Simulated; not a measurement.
# Sr4Ga2Ta2O11F, r2SCAN: a self-consistent calculation at fixed positions

Program: an electronic-structure code (development build), plane waves with its own PAW datasets. The cell is a crystal's, with a point defect. It was generated, and needn't be a real material.

## Input

Lengths are in Å, energies in eV and positions fractional. Keys for the starting density, mixing and convergence are left out.

```yaml
crystal:
  lattice:
    - [-2.968438, 8.078117, 3.817865]
    - [5.31992, -0.06653, -0.294747]
    - [2.835379, 2.735341, -4.002158]
  atoms:
    - { symbol: Sr, position: [0.373164, 0.248819, 0.879795] }
    - { symbol: Sr, position: [0.874547, 0.250029, 0.383653] }
    - { symbol: Sr, position: [0.121046, 0.751011, 0.623206] }
    - { symbol: Sr, position: [0.626864, 0.760184, 0.114576] }
    - { symbol: Ga, position: [0.004945, 0.003567, 0.987247] }
    - { symbol: Ga, position: [0.498893, 0.002973, 0.506268] }
    - { symbol: Ta, position: [0.252611, 0.494348, 0.263169] }
    - { symbol: Ta, position: [0.745914, 0.488808, 0.756436] }
    - { symbol: O, position: [0.118796, 0.249778, 0.626305] }
    - { symbol: O, position: [0.6299, 0.258375, 0.126887] }
    - { symbol: O, position: [0.380486, 0.753354, 0.86029] }
    - { symbol: O, position: [0.878663, 0.758147, 0.365394] }
    - { symbol: F, position: [0.110891, 0.269059, 0.117103] }
    - { symbol: O, position: [0.614523, 0.255342, 0.606244] }
    - { symbol: O, position: [0.124676, 0.755439, 0.135471] }
    - { symbol: O, position: [0.638465, 0.782208, 0.62875] }
    - { symbol: O, position: [0.383159, 0.734108, 0.377018] }
    - { symbol: O, position: [0.888232, 0.718769, 0.892604] }
    - { symbol: O, position: [0.366283, 0.235262, 0.366646] }
    - { symbol: O, position: [0.870779, 0.23329, 0.87023] }
kpoints:
  mp_grid: { grid: [2, 4, 4], shift: [0.0, 0.0, 0.0] }
magnetization:
  spin_polarized: false
scf:
  occupations: { method: fermi_dirac }
  lower_state_search: "off"
hamiltonian:
  pseudopotentials: { kind: paw }
  xc: r2scan
total_charge: 2
basis:
  ecutwfc: 500
```

## Result

- Free energy: -48804.5435 eV per cell, -2440.2272 eV per atom (its zero depends on the PAW datasets)
- Energy extrapolated to zero smearing: -48804.4347 eV per cell
- Valence electrons: 163
- k-points at the start of the run: 20
- Spin: not polarised

Electrons near each atom are the smooth valence density's integral over a sphere (radii in Å: Sr 1.40, Ga 1.40, Ta 1.40, O 0.95, F 0.96). The spheres may overlap, only waves up to 11 Å⁻¹ are summed, and the values aren't ionic charges.

| Atom | Electrons |
|---|---|
| Sr 1 | 8.09 |
| Sr 2 | 8.14 |
| Sr 3 | 8.11 |
| Sr 4 | 8.11 |
| Ga 5 | 13.82 |
| Ga 6 | 13.99 |
| Ta 7 | 12.52 |
| Ta 8 | 12.34 |
| O 9 | 5.89 |
| O 10 | 5.84 |
| O 11 | 5.83 |
| O 12 | 5.78 |
| F 13 | 6.88 |
| O 14 | 5.88 |
| O 15 | 5.84 |
| O 16 | 5.81 |
| O 17 | 5.89 |
| O 18 | 5.85 |
| O 19 | 5.87 |
| O 20 | 5.83 |

Long-wave Fourier components of the smooth valence density, as its integral over the cell times exp(-iG·r), in electrons:

| h k l | d, Å | Re | Im |
|---|---|---|---|
| 1 0 0 | 8.652 | 1.44 | -0.28 |
| 0 1 1 | 4.644 | -1.22 | 2.00 |
| 0 0 1 | 4.642 | 0.24 | 0.32 |
| 1 -1 -1 | 4.585 | 4.57 | 0.40 |
| 1 0 1 | 4.477 | 4.08 | 0.34 |
| 1 -1 0 | 4.475 | -0.75 | 1.07 |
| 2 0 0 | 4.326 | 5.45 | -1.35 |
| 0 1 0 | 4.131 | 3.93 | -2.22 |
| 2 -1 0 | 3.835 | 32.8 | -1.81 |
| 1 0 -1 | 3.789 | 33.6 | 1.09 |
| 1 1 1 | 3.730 | 31.4 | -1.57 |
| 2 -1 -1 | 3.639 | -0.52 | -1.02 |
| 2 0 1 | 3.533 | 0.96 | 0.34 |
| 1 1 0 | 3.262 | -1.13 | -0.12 |

This state isn't known to be the ground state.
